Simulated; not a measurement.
# F2Hg2Se2Cu2, r2SCAN +U: a self-consistent calculation at fixed positions

Program: an electronic-structure code (development build), plane waves with its own PAW datasets. The cell is a known structure type with other elements put in, then strained and with its atoms displaced. It was generated, and needn't be a real material.

## Input

Lengths are in Å, energies in eV and positions fractional. Keys for the starting density, mixing and convergence are left out.

```yaml
crystal:
  lattice:
    - [4.053361, -0.010286, 0.045788]
    - [-0.010286, 4.058739, 0.056678]
    - [0.099644, 0.123343, 8.956234]
  atoms:
    - { symbol: F, position: [0.226706, 0.756669, 0.503391] }
    - { symbol: F, position: [0.758823, 0.278252, 0.489305] }
    - { symbol: Hg, position: [0.242954, 0.24753, 0.153846] }
    - { symbol: Hg, position: [0.742194, 0.727488, 0.836385] }
    - { symbol: Se, position: [0.233311, 0.256152, 0.679069] }
    - { symbol: Se, position: [0.766327, 0.755208, 0.328252] }
    - { symbol: Cu, position: [0.236146, 0.757223, 0.982289], spin: 1.0 }
    - { symbol: Cu, position: [0.76702, 0.262464, 0.013949], spin: -1.0 }
kpoints:
  mp_grid: { grid: [5, 5, 2], shift: [0.5, 0.5, 0.0] }
magnetization:
  spin_polarized: true
scf:
  occupations: { method: fermi_dirac, width: 0.1302 }
hamiltonian:
  pseudopotentials: { kind: paw }
  xc: r2scan
  hubbard:
    projectors: all-electron-ortho-atomic
    sites: [{ species: Cu, l: d, u: 5.66, j: 0.96 }]
total_charge: -1
basis:
  ecutwfc: 500
```

## Result

- Free energy: -53476.2703 eV per cell, -6684.5338 eV per atom (its zero depends on the PAW datasets)
- Energy extrapolated to zero smearing: -53476.1607 eV per cell
- Valence electrons: 125
- k-points at the start of the run: 26
- Spin: collinear
- Total spin moment of the cell: about 2.0 μB

Electrons near each atom are the smooth valence density's integral over a sphere (radii in Å: F 0.96, Hg 1.40, Se 1.40, Cu 1.40). The spheres may overlap, only waves up to 11 Å⁻¹ are summed, and the values aren't ionic charges. The spin moments are the program's own, from other spheres that don't overlap.

| Atom | Electrons | Spin moment, μB |
|---|---|---|
| F 1 | 6.62 | 0.23 |
| F 2 | 6.62 | 0.21 |
| Hg 3 | 18.79 | 0.01 |
| Hg 4 | 18.76 | 0.01 |
| Se 5 | 14.63 | 0.47 |
| Se 6 | 14.59 | 0.54 |
| Cu 7 | 18.75 | 0.02 |
| Cu 8 | 18.81 | 0.02 |

Long-wave Fourier components of the smooth valence density, as its integral over the cell times exp(-iG·r), in electrons:

| h k l | d, Å | Re | Im |
|---|---|---|---|
| 0 0 1 | 8.952 | 29.5 | 1.07 |
| 0 0 2 | 4.476 | 16.8 | 1.24 |
| 0 1 0 | 4.058 | -3.35 | -0.05 |
| 1 0 0 | 4.053 | 6.93 | -0.01 |
| 0 1 1 | 3.735 | -6.77 | -3.87 |
| 1 0 1 | 3.724 | 1.75 | -2.34 |
| 1 0 -1 | 3.661 | -0.33 | -0.17 |
| 0 1 -1 | 3.658 | 5.33 | 1.04 |
| 0 1 2 | 3.049 | -45.7 | -1.45 |
| 1 0 2 | 3.038 | -32.9 | -1.53 |
| 0 0 3 | 2.984 | 13.6 | -3.50 |
| 1 0 -2 | 2.971 | 37.4 | 0.54 |
| 0 1 -2 | 2.965 | 44.0 | 0.38 |
| 1 -1 0 | 2.875 | 5.65 | -3.14 |

This state isn't known to be the ground state.
